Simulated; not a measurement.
# Li2Hg2, a composed functional: a self-consistent calculation at fixed positions

Program: an electronic-structure code (development build), plane waves with its own PAW datasets. The cell is strained, with displaced atoms. It was generated, and needn't be a real material.

## Input

Lengths are in Å, energies in eV and positions fractional. Keys for the starting density, mixing and convergence are left out.

```yaml
crystal:
  lattice:
    - [6.493049, 0.103475, 0.308421]
    - [0.051737, 3.098746, -0.004893]
    - [0.154211, -0.004893, 3.430621]
  atoms:
    - { symbol: Li, position: [0.988729, 0.030478, 0.985619] }
    - { symbol: Li, position: [0.488327, 0.965506, 0.014293] }
    - { symbol: Hg, position: [0.236698, 0.476511, 0.466503] }
    - { symbol: Hg, position: [0.73191, 0.559913, 0.486696] }
kpoints:
  mp_grid: { grid: [3, 6, 5], shift: [0.5, 0.0, 0.0] }
magnetization:
  spin_polarized: false
scf:
  occupations: { method: fermi_dirac }
  lower_state_search: "off"
hamiltonian:
  pseudopotentials: { kind: paw }
  xc: { exchange: { slater: 0.86, pbe: 0.14 }, correlation: vwn5 }
basis:
  ecutwfc: 420
```

## Result

- Free energy: -27561.2118 eV per cell, -6890.3030 eV per atom (its zero depends on the PAW datasets)
- Energy extrapolated to zero smearing: -27561.1946 eV per cell
- Valence electrons: 46
- k-points at the start of the run: 46
- Spin: not polarised

Electrons near each atom are the smooth valence density's integral over a sphere (radii in Å: Li 1.40, Hg 1.40). The spheres may overlap, only waves up to 11 Å⁻¹ are summed, and the values aren't ionic charges.

| Atom | Electrons |
|---|---|
| Li 1 | 2.81 |
| Li 2 | 2.90 |
| Hg 3 | 18.64 |
| Hg 4 | 18.64 |

Long-wave Fourier components of the smooth valence density, as its integral over the cell times exp(-iG·r), in electrons:

| h k l | d, Å | Re | Im |
|---|---|---|---|
| 1 0 0 | 6.470 | -0.54 | -0.06 |
| 0 0 1 | 3.419 | -23.3 | -4.05 |
| 2 0 0 | 3.235 | -22.2 | -4.65 |
| 1 0 1 | 3.146 | -1.25 | 0.04 |
| 0 1 0 | 3.098 | -20.9 | 2.89 |
| 1 0 -1 | 2.914 | 1.94 | -0.43 |
| 1 1 0 | 2.830 | -5.76 | -0.64 |
| 1 -1 0 | 2.759 | 6.17 | 2.06 |
| 2 0 1 | 2.466 | 22.6 | 7.40 |
| 0 1 -1 | 2.302 | 20.9 | -4.75 |
| 0 1 1 | 2.290 | 20.9 | 0.62 |
| 2 1 0 | 2.275 | 21.1 | 1.98 |
| 2 0 -1 | 2.249 | 21.3 | 1.36 |
| 1 1 1 | 2.219 | 5.48 | 0.36 |

This state isn't known to be the ground state.
